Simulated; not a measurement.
# NaSe2Sc, r2SCAN: a self-consistent calculation at fixed positions

Program: an electronic-structure code (development build), plane waves with its own PAW datasets. The cell is a crystal's, with a point defect. It was generated, and needn't be a real material.

## Input

Lengths are in Å, energies in eV and positions fractional. Keys for the starting density, mixing and convergence are left out.

```yaml
crystal:
  lattice:
    - [1.929619, 3.470554, 0.108306]
    - [-1.973191, 3.495711, 0.014805]
    - [0.179207, -2.196895, 6.713306]
  atoms:
    - { symbol: Na, position: [0.934324, 0.957625, 0.974226] }
    - { symbol: Se, position: [0.582179, 0.473147, 0.49784] }
    - { symbol: Sc, position: [0.213314, 0.27407, 0.702911] }
    - { symbol: Se, position: [0.835216, 0.673034, 0.256802] }
kpoints:
  mp_grid: { grid: [5, 5, 3], shift: [0.5, 0.0, 0.0] }
magnetization:
  spin_polarized: false
scf:
  occupations: { method: fermi_dirac }
  lower_state_search: "off"
hamiltonian:
  pseudopotentials: { kind: paw }
  xc: r2scan
basis:
  ecutwfc: 500
```

## Result

- Free energy: -14585.4395 eV per cell, -3646.3599 eV per atom (its zero depends on the PAW datasets)
- Energy extrapolated to zero smearing: -14585.3912 eV per cell
- Valence electrons: 52
- k-points at the start of the run: 38
- Spin: not polarised

Electrons near each atom are the smooth valence density's integral over a sphere (radii in Å: Na 1.40, Se 1.40, Sc 1.40). The spheres may overlap, only waves up to 11 Å⁻¹ are summed, and the values aren't ionic charges.

| Atom | Electrons |
|---|---|
| Na 1 | 8.40 |
| Se 2 | 15.13 |
| Sc 3 | 9.54 |
| Se 4 | 14.92 |

Long-wave Fourier components of the smooth valence density, as its integral over the cell times exp(-iG·r), in electrons:

| h k l | d, Å | Re | Im |
|---|---|---|---|
| 0 0 1 | 6.745 | -9.93 | -4.52 |
| 1 1 -1 | 3.410 | -3.61 | 2.47 |
| 0 0 2 | 3.373 | 0.80 | -0.72 |
| 1 0 0 | 3.369 | 3.74 | 12.1 |
| 0 1 0 | 3.361 | -11.3 | 3.46 |
| 1 1 0 | 3.329 | -2.07 | 0.26 |
| 0 1 -1 | 3.267 | 2.19 | -0.27 |
| 1 0 -1 | 3.151 | -0.04 | 1.84 |
| 1 0 1 | 2.893 | 28.8 | -4.34 |
| 1 1 -2 | 2.820 | 31.5 | -4.19 |
| 0 1 1 | 2.803 | 31.3 | 9.80 |
| 1 1 1 | 2.688 | -2.17 | 12.8 |
| 0 1 -2 | 2.646 | 5.62 | -6.09 |
| 1 0 -2 | 2.522 | -4.32 | 1.93 |

This state isn't known to be the ground state.
